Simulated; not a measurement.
# OsHf, a composed functional: a self-consistent calculation at fixed positions

Program: an electronic-structure code (development build), plane waves with its own PAW datasets. The cell matches entry 1523505 of the Crystallography Open Database, at 1.018 times its volume per atom.

## Input

Lengths are in Å, energies in eV and positions fractional. Keys for the starting density, mixing and convergence are left out.

```yaml
crystal:
  lattice:
    - [3.2584892, 0.0, 0.0]
    - [0.0, 3.2584892, 0.0]
    - [0.0, 0.0, 3.2584892]
  atoms:
    - { symbol: Os, position: [0.5, 0.5, 0.5] }
    - { symbol: Hf, position: [0.0, 0.0, 0.0] }
kpoints:
  mp_grid: { grid: [6, 6, 6], shift: [0.0, 0.0, 0.0] }
magnetization:
  spin_polarized: false
scf:
  occupations: { method: fermi_dirac, width: 0.0104 }
  lower_state_search: "off"
hamiltonian:
  pseudopotentials: { kind: paw }
  xc: { exchange: { rpw86: 0.57, pbe: 0.43 }, correlation: pbe }
basis:
  ecutwfc: 420
```

## Result

- Free energy: -27190.9095 eV per cell, -13595.4547 eV per atom (its zero depends on the PAW datasets)
- Energy extrapolated to zero smearing: -27190.9093 eV per cell
- Valence electrons: 42
- k-points at the start of the run: 20
- Spin: not polarised

Electrons near each atom are the smooth valence density's integral over a sphere (radii in Å: Os 1.40, Hf 1.40). The spheres may overlap, only waves up to 11 Å⁻¹ are summed, and the values aren't ionic charges.

| Atom | Electrons |
|---|---|
| Os 1 | 14.89 |
| Hf 2 | 24.20 |

Long-wave Fourier components of the smooth valence density, as its integral over the cell times exp(-iG·r), in electrons:

| h k l | d, Å | Re | Im |
|---|---|---|---|
| 0 0 1 | 3.259 | 8.48 | 0.00 |
| 0 1 0 | 3.259 | 8.48 | 0.00 |
| 1 0 0 | 3.259 | 8.48 | 0.00 |
| 0 1 1 | 2.304 | 20.5 | 0.00 |
| 0 1 -1 | 2.304 | 20.5 | 0.00 |
| 1 0 1 | 2.304 | 20.5 | 0.00 |
| 1 0 -1 | 2.304 | 20.5 | 0.00 |
| 1 1 0 | 2.304 | 20.5 | 0.00 |
| 1 -1 0 | 2.304 | 20.5 | 0.00 |
| 1 1 1 | 1.881 | 6.80 | 0.00 |
| 1 1 -1 | 1.881 | 6.80 | 0.00 |
| 1 -1 1 | 1.881 | 6.80 | 0.00 |
| 1 -1 -1 | 1.881 | 6.80 | 0.00 |
| 0 0 2 | 1.629 | 12.2 | 0.00 |

This state isn't known to be the ground state.
